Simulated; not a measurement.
# CmO2, PBE: a self-consistent calculation at fixed positions

Program: an electronic-structure code (development build), plane waves with its own PAW datasets. The cell is strained, with displaced atoms. It was generated, and needn't be a real material.

## Input

Lengths are in Å, energies in eV and positions fractional. Keys for the starting density, mixing and convergence are left out.

```yaml
crystal:
  lattice:
    - [0.008699, 2.590565, 2.584173]
    - [2.573155, -0.035651, 2.628523]
    - [2.699692, 2.761452, -0.162188]
  atoms:
    - { symbol: Cm, position: [0.025243, 0.975839, 0.00463] }
    - { symbol: O, position: [0.25966, 0.196011, 0.262089] }
    - { symbol: O, position: [0.77405, 0.744917, 0.753926] }
kpoints:
  mp_grid: { grid: [6, 6, 6], shift: [0.0, 0.0, 0.0] }
magnetization:
  spin_polarized: false
scf:
  occupations: { method: fermi_dirac }
  lower_state_search: "off"
hamiltonian:
  pseudopotentials: { kind: paw }
  xc: pbe
basis:
  ecutwfc: 420
```

## Result

- Free energy: -17329.0476 eV per cell, -5776.3492 eV per atom (its zero depends on the PAW datasets)
- Energy extrapolated to zero smearing: -17328.8495 eV per cell
- Valence electrons: 30
- k-points at the start of the run: 112
- Spin: not polarised

Electrons near each atom are the smooth valence density's integral over a sphere (radii in Å: Cm 1.40, O 0.95). The spheres may overlap, only waves up to 11 Å⁻¹ are summed, and the values aren't ionic charges.

| Atom | Electrons |
|---|---|
| Cm 1 | 15.68 |
| O 2 | 5.68 |
| O 3 | 5.68 |

Long-wave Fourier components of the smooth valence density, as the integral over the cell of the density times exp(-iG·r), in electrons:

| h k l | d, Å | Re | Im |
|---|---|---|---|
| 0 0 1 | 3.260 | 10.2 | -0.29 |
| 0 1 0 | 3.059 | 11.0 | 1.74 |
| 1 1 1 | 3.010 | 8.07 | -0.39 |
| 1 0 0 | 2.997 | 9.87 | -1.55 |
| 1 0 1 | 2.686 | 0.10 | -0.29 |
| 1 1 0 | 2.680 | 0.32 | -0.71 |
| 0 1 1 | 2.628 | 0.15 | -0.08 |
| 0 1 -1 | 1.972 | 10.8 | 2.30 |
| 1 1 2 | 1.925 | 10.6 | -0.44 |
| 1 0 -1 | 1.916 | 10.6 | -0.95 |
| 1 2 1 | 1.839 | 9.42 | 1.60 |
| 1 -1 0 | 1.835 | 9.32 | -2.88 |
| 2 1 1 | 1.829 | 9.53 | -1.26 |
| 1 0 2 | 1.680 | 3.58 | -0.79 |

This state isn't known to be the ground state. Spin polarisation was switched off, and a magnetic state may lie much lower.
